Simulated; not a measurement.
# Te4Ag2Ho2, PBE: a self-consistent calculation at fixed positions

Program: an electronic-structure code (development build), plane waves with its own PAW datasets. The cell is a known structure type with other elements put in, then strained and with its atoms displaced. It was generated, and needn't be a real material.

## Input

Lengths are in Å, energies in eV and positions fractional. Keys for the starting density, mixing and convergence are left out.

```yaml
crystal:
  lattice:
    - [3.841766, 0.025358, -0.004761]
    - [0.078644, 12.223447, 0.12113]
    - [-0.005565, 0.045654, 4.568033]
  atoms:
    - { symbol: Te, position: [0.488901, 0.06837, 0.202094] }
    - { symbol: Te, position: [0.488924, 0.427692, 0.18145] }
    - { symbol: Te, position: [0.514924, 0.911809, 0.782356] }
    - { symbol: Te, position: [0.508538, 0.581262, 0.870204] }
    - { symbol: Ag, position: [0.930392, 0.999636, 0.496257] }
    - { symbol: Ag, position: [0.003608, 0.499714, 0.490149] }
    - { symbol: Ho, position: [0.973351, 0.255528, 0.692238] }
    - { symbol: Ho, position: [0.031454, 0.759675, 0.220635] }
kpoints:
  mp_grid: { grid: [5, 2, 4], shift: [0.0, 0.0, 0.5] }
magnetization:
  spin_polarized: false
scf:
  occupations: { method: fermi_dirac }
  lower_state_search: "off"
hamiltonian:
  pseudopotentials: { kind: paw }
  xc: pbe
basis:
  ecutwfc: 420
```

## Result

- Free energy: -65732.1232 eV per cell, -8216.5154 eV per atom (its zero depends on the PAW datasets)
- Energy extrapolated to zero smearing: -65731.3753 eV per cell
- Valence electrons: 144
- k-points at the start of the run: 20
- Spin: not polarised

Electrons near each atom are the smooth valence density's integral over a sphere (radii in Å: Te 1.40, Ag 1.40, Ho 1.40). The spheres may overlap, only waves up to 11 Å⁻¹ are summed, and the values aren't ionic charges.

| Atom | Electrons |
|---|---|
| Te 1 | 14.40 |
| Te 2 | 14.52 |
| Te 3 | 14.40 |
| Te 4 | 14.42 |
| Ag 5 | 18.69 |
| Ag 6 | 18.34 |
| Ho 7 | 18.86 |
| Ho 8 | 18.88 |

Long-wave Fourier components of the smooth valence density, as its integral over the cell times exp(-iG·r), in electrons:

| h k l | d, Å | Re | Im |
|---|---|---|---|
| 0 1 0 | 12.221 | 0.38 | 2.45 |
| 0 2 0 | 6.110 | 28.3 | 4.65 |
| 0 0 1 | 4.567 | -14.4 | -4.08 |
| 0 1 1 | 4.306 | 5.44 | 11.3 |
| 0 1 -1 | 4.251 | -17.4 | 9.65 |
| 0 3 0 | 4.074 | -2.01 | 0.81 |
| 1 0 0 | 3.841 | 13.4 | 5.49 |
| 0 2 1 | 3.694 | -18.3 | -8.03 |
| 1 1 0 | 3.679 | 3.12 | 4.65 |
| 1 -1 0 | 3.651 | -4.91 | 8.25 |
| 0 2 -1 | 3.624 | -14.0 | 1.09 |
| 1 2 0 | 3.272 | -25.2 | 7.68 |
| 1 -2 0 | 3.233 | -24.5 | 3.47 |
| 0 3 1 | 3.071 | -61.2 | -3.15 |

This state isn't known to be the ground state.
